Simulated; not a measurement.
# Pr3NIn, a composed functional: a self-consistent calculation at fixed positions

Program: an electronic-structure code (development build), plane waves with its own PAW datasets. The cell is a known structure type with other elements put in, at an estimated volume. It was generated, and needn't be a real material.

## Input

Lengths are in Å, energies in eV and positions fractional. Keys for the starting density, mixing and convergence are left out.

```yaml
crystal:
  lattice:
    - [4.936338, 0.0, 0.0]
    - [0.0, 4.936338, 0.0]
    - [0.0, 0.0, 4.936338]
  atoms:
    - { symbol: Pr, position: [0.5, 0.5, 0.0] }
    - { symbol: Pr, position: [0.0, 0.5, 0.5] }
    - { symbol: Pr, position: [0.5, 0.0, 0.5] }
    - { symbol: "N", position: [0.5, 0.5, 0.5] }
    - { symbol: In, position: [0.0, 0.0, 0.0] }
kpoints:
  mp_grid: { grid: [4, 4, 4], shift: [0.0, 0.0, 0.0] }
magnetization:
  spin_polarized: false
scf:
  occupations: { method: fermi_dirac }
  lower_state_search: "off"
hamiltonian:
  pseudopotentials: { kind: paw }
  xc: { exchange: rpbe, correlation: lda }
basis:
  ecutwfc: 420
```

## Result

- Free energy: -27091.8031 eV per cell, -5418.3606 eV per atom (its zero depends on the PAW datasets)
- Energy extrapolated to zero smearing: -27091.3251 eV per cell
- Valence electrons: 57
- k-points at the start of the run: 10
- Spin: not polarised

Electrons near each atom are the smooth valence density's integral over a sphere (radii in Å: Pr 1.40, N 1.02, In 1.40). The spheres may overlap, only waves up to 11 Å⁻¹ are summed, and the values aren't ionic charges.

| Atom | Electrons |
|---|---|
| Pr 1 | 10.56 |
| Pr 2 | 10.56 |
| Pr 3 | 10.56 |
| N 4 | 4.90 |
| In 5 | 11.57 |

Long-wave Fourier components of the smooth valence density, as its integral over the cell times exp(-iG·r), in electrons:

| h k l | d, Å | Re | Im |
|---|---|---|---|
| 0 0 1 | 4.936 | -3.17 | 0.00 |
| 0 1 0 | 4.936 | -3.17 | 0.00 |
| 1 0 0 | 4.936 | -3.17 | 0.00 |
| 0 1 1 | 3.490 | 5.72 | 0.00 |
| 0 1 -1 | 3.490 | 5.72 | 0.00 |
| 1 0 1 | 3.490 | 5.72 | 0.00 |
| 1 0 -1 | 3.490 | 5.72 | 0.00 |
| 1 1 0 | 3.490 | 5.72 | 0.00 |
| 1 -1 0 | 3.490 | 5.72 | 0.00 |
| 1 1 1 | 2.850 | 19.5 | 0.00 |
| 1 1 -1 | 2.850 | 19.5 | 0.00 |
| 1 -1 1 | 2.850 | 19.5 | 0.00 |
| 1 -1 -1 | 2.850 | 19.5 | 0.00 |
| 0 0 2 | 2.468 | 21.3 | 0.00 |

This state isn't known to be the ground state.
